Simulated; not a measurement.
# Bi2P4F8Li2, r2SCAN: a self-consistent calculation at fixed positions

Program: an electronic-structure code (development build), plane waves with its own PAW datasets. The cell is a known structure type with other elements put in, at an estimated volume, with no exact symmetry. It was generated, and needn't be a real material.

## Input

Lengths are in Å, energies in eV and positions fractional. Keys for the starting density, mixing and convergence are left out.

```yaml
crystal:
  lattice:
    - [7.44560461, 0.0097574, 0.00384669]
    - [0.0097574, 7.32092393, -0.0236931]
    - [0.00242377, -0.01493254, 4.61633143]
  atoms:
    - { symbol: Bi, position: [0.228314, 0.266714, 0.508256] }
    - { symbol: Bi, position: [0.739597, 0.762448, 0.506627] }
    - { symbol: P, position: [0.009247, 0.987178, 0.994405] }
    - { symbol: P, position: [0.500417, 0.982401, 0.004716] }
    - { symbol: P, position: [0.532881, 0.517816, 0.004028] }
    - { symbol: P, position: [0.01021, 0.50103, 0.990314] }
    - { symbol: F, position: [0.25557, 0.958373, 0.240471] }
    - { symbol: F, position: [0.505903, 0.243037, 0.235309] }
    - { symbol: F, position: [0.238891, 0.527621, 0.269873] }
    - { symbol: F, position: [0.982906, 0.262652, 0.239733] }
    - { symbol: F, position: [0.729291, 0.030411, 0.701762] }
    - { symbol: F, position: [0.019926, 0.749149, 0.793257] }
    - { symbol: F, position: [0.726756, 0.486903, 0.785013] }
    - { symbol: F, position: [0.475104, 0.739264, 0.772867] }
    - { symbol: Li, position: [0.752411, 0.260362, 0.567646] }
    - { symbol: Li, position: [0.290369, 0.756073, 0.495209] }
kpoints:
  mp_grid: { grid: [3, 3, 4], shift: [0.5, 0.5, 0.5] }
magnetization:
  spin_polarized: false
scf:
  occupations: { method: fermi_dirac, width: 0.0113 }
  lower_state_search: "off"
hamiltonian:
  pseudopotentials: { kind: paw }
  xc: r2scan
basis:
  ecutwfc: 500
```

## Result

- Free energy: -34737.9464 eV per cell, -2171.1216 eV per atom (its zero depends on the PAW datasets)
- Energy extrapolated to zero smearing: -34737.9459 eV per cell
- Valence electrons: 112
- k-points at the start of the run: 18
- Spin: not polarised

Electrons near each atom are the smooth valence density's integral over a sphere (radii in Å: Bi 1.40, P 1.39, F 0.96, Li 1.40). The spheres may overlap, only waves up to 11 Å⁻¹ are summed, and the values aren't ionic charges.

| Atom | Electrons |
|---|---|
| Bi 1 | 12.59 |
| Bi 2 | 12.64 |
| P 3 | 4.12 |
| P 4 | 4.10 |
| P 5 | 4.61 |
| P 6 | 4.19 |
| F 7 | 6.70 |
| F 8 | 6.68 |
| F 9 | 6.73 |
| F 10 | 6.72 |
| F 11 | 6.75 |
| F 12 | 6.73 |
| F 13 | 6.80 |
| F 14 | 6.77 |
| Li 15 | 3.18 |
| Li 16 | 3.23 |

Long-wave Fourier components of the smooth valence density, as its integral over the cell times exp(-iG·r), in electrons:

| h k l | d, Å | Re | Im |
|---|---|---|---|
| 1 0 0 | 7.446 | -1.21 | -0.53 |
| 0 1 0 | 7.321 | -1.29 | 2.33 |
| 1 1 0 | 5.227 | -12.6 | -1.64 |
| 1 -1 0 | 5.213 | 10.0 | 4.37 |
| 0 0 1 | 4.616 | -11.0 | 1.17 |
| 1 0 1 | 3.925 | -20.9 | -1.47 |
| 1 0 -1 | 3.921 | 21.8 | 1.25 |
| 0 1 -1 | 3.916 | 16.2 | 2.67 |
| 0 1 1 | 3.893 | -19.7 | 1.80 |
| 2 0 0 | 3.723 | -12.9 | -6.63 |
| 0 2 0 | 3.660 | -14.2 | 3.35 |
| 1 1 -1 | 3.467 | 14.5 | -4.22 |
| 1 -1 1 | 3.465 | -13.5 | -6.66 |
| 1 1 1 | 3.453 | 14.6 | -1.48 |

This state isn't known to be the ground state.
